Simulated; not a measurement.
# Se2CeCs, a composed functional: a self-consistent calculation at fixed positions

Program: an electronic-structure code (development build), plane waves with its own PAW datasets. The cell is a known structure type with other elements put in, then strained and with its atoms displaced. It was generated, and needn't be a real material.

## Input

Lengths are in Å, energies in eV and positions fractional. Keys for the starting density, mixing and convergence are left out.

```yaml
crystal:
  lattice:
    - [2.209456, 3.968694, 0.032703]
    - [-2.238098, 3.985231, -0.004557]
    - [-2.161583, 1.363126, 7.919612]
  atoms:
    - { symbol: Se, position: [0.24894, 0.531708, 0.707401] }
    - { symbol: Se, position: [0.758267, 0.476542, 0.29365] }
    - { symbol: Ce, position: [0.485708, 0.025175, 0.490127], spin: 1.0 }
    - { symbol: Cs, position: [0.007787, 0.990078, 0.991652] }
kpoints:
  mp_grid: { grid: [3, 3, 1], shift: [0, 0, 0] }
magnetization:
  spin_polarized: true
scf:
  occupations: { method: cold, width: 0.0108 }
hamiltonian:
  pseudopotentials: { kind: paw }
  xc:
    exchange: hjs_pbesol
    correlation: pbesol
    exx: { coeff: 0.291, omega: 0.201 }
basis:
  ecutwfc: 420
```

## Result

The hybrid ran on the mesh above. Its free energy and density were then corrected to a 5×5×3 mesh, by adding the change that a PBEsol run showed between the two meshes.

- Free energy: -23024.0242 eV per cell, -5756.0061 eV per atom (its zero depends on the PAW datasets)
- Valence electrons: 53
- k-points at the start of the run: 5
- Spin: collinear
- Total spin moment of the cell: about 1.0 μB

Electrons near each atom are the smooth valence density's integral over a sphere (radii in Å: Se 1.40, Ce 1.40, Cs 1.40). The spheres may overlap, only waves up to 11 Å⁻¹ are summed, and the values aren't ionic charges. The spin moments are the program's own, from other spheres that don't overlap.

| Atom | Electrons | Spin moment, μB |
|---|---|---|
| Se 1 | 15.07 | -0.01 |
| Se 2 | 15.10 | -0.01 |
| Ce 3 | 9.15 | 1.00 |
| Cs 4 | 6.70 | 0.00 |

Long-wave Fourier components of the smooth valence density, as its integral over the cell times exp(-iG·r), in electrons:

| h k l | d, Å | Re | Im |
|---|---|---|---|
| 0 0 1 | 7.933 | -10.7 | -0.18 |
| 0 0 2 | 3.966 | -10.8 | 1.43 |
| 1 1 0 | 3.918 | 1.85 | 0.32 |
| 0 1 1 | 3.836 | 0.67 | 1.05 |
| 1 0 0 | 3.830 | -1.03 | -0.80 |
| 1 1 1 | 3.780 | -14.2 | 1.53 |
| 0 1 0 | 3.713 | -14.1 | -0.07 |
| 1 0 -1 | 3.660 | -13.7 | 0.22 |
| 1 1 -1 | 3.295 | 30.0 | -1.78 |
| 1 0 1 | 3.271 | 30.8 | 0.21 |
| 0 1 2 | 3.241 | 30.0 | -0.30 |
| 1 1 2 | 3.063 | 7.00 | -0.38 |
| 0 1 -1 | 3.030 | 8.00 | 0.85 |
| 1 0 -2 | 2.976 | 9.07 | -0.47 |

This state isn't known to be the ground state. An open f shell has many self-consistent states, and a run often ends in a higher one.
